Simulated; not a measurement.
# SeCl4, PBE0: a self-consistent calculation at fixed positions

Program: an electronic-structure code (development build), plane waves with its own PAW datasets. The system is an isolated atom, molecule or cluster in a periodic box.

## Input

Lengths are in Å, energies in eV and positions fractional. Keys for the starting density, mixing and convergence are left out.

```yaml
crystal:
  lattice:
    - [12.410092, 0.0, 0.0]
    - [0.0, 12.410092, 0.0]
    - [0.0, 0.0, 12.410092]
  atoms:
    - { symbol: Se, position: [0.5, 0.5, 0.5] }
    - { symbol: Cl, position: [0.603112013, 0.603112013, 0.603112013] }
    - { symbol: Cl, position: [0.603112013, 0.396887987, 0.396887987] }
    - { symbol: Cl, position: [0.396887987, 0.603112013, 0.396887987] }
    - { symbol: Cl, position: [0.396887987, 0.396887987, 0.603112013] }
kpoints:
  mp_grid: { grid: [1, 1, 1], shift: [0, 0, 0] }
magnetization:
  spin_polarized: false
scf:
  occupations: { method: fermi_dirac }
hamiltonian:
  pseudopotentials: { kind: paw }
  xc: pbe0
basis:
  ecutwfc: 420
```

## Result

- Free energy: -9792.1333 eV per cell, -1958.4267 eV per atom (its zero depends on the PAW datasets)
- Valence electrons: 44
- k-points at the start of the run: 1
- Spin: not polarised

Electrons near each atom are the smooth valence density's integral over a sphere (radii in Å: Se 1.40, Cl 1.28). The spheres may overlap, only waves up to 11 Å⁻¹ are summed, and the values aren't ionic charges.

| Atom | Electrons |
|---|---|
| Se 1 | 15.07 |
| Cl 2 | 6.20 |
| Cl 3 | 6.20 |
| Cl 4 | 6.20 |
| Cl 5 | 6.20 |

Long-wave Fourier components of the smooth valence density, as its integral over the cell times exp(-iG·r), in electrons:

| h k l | d, Å | Re | Im |
|---|---|---|---|
| 0 0 1 | 12.410 | -36.9 | 0.00 |
| 0 1 0 | 12.410 | -36.9 | 0.00 |
| 1 0 0 | 12.410 | -36.9 | 0.00 |
| 0 1 1 | 8.775 | 31.3 | 0.00 |
| 0 1 -1 | 8.775 | 31.3 | 0.00 |
| 1 0 1 | 8.775 | 31.3 | 0.00 |
| 1 0 -1 | 8.775 | 31.3 | 0.00 |
| 1 1 0 | 8.775 | 31.3 | 0.00 |
| 1 -1 0 | 8.775 | 31.3 | 0.00 |
| 1 1 1 | 7.165 | -27.0 | -5.42 |
| 1 1 -1 | 7.165 | -27.0 | 5.42 |
| 1 -1 1 | 7.165 | -27.0 | 5.42 |
| 1 -1 -1 | 7.165 | -27.0 | -5.42 |
| 0 0 2 | 6.205 | 20.6 | 0.00 |

This state isn't known to be the ground state.
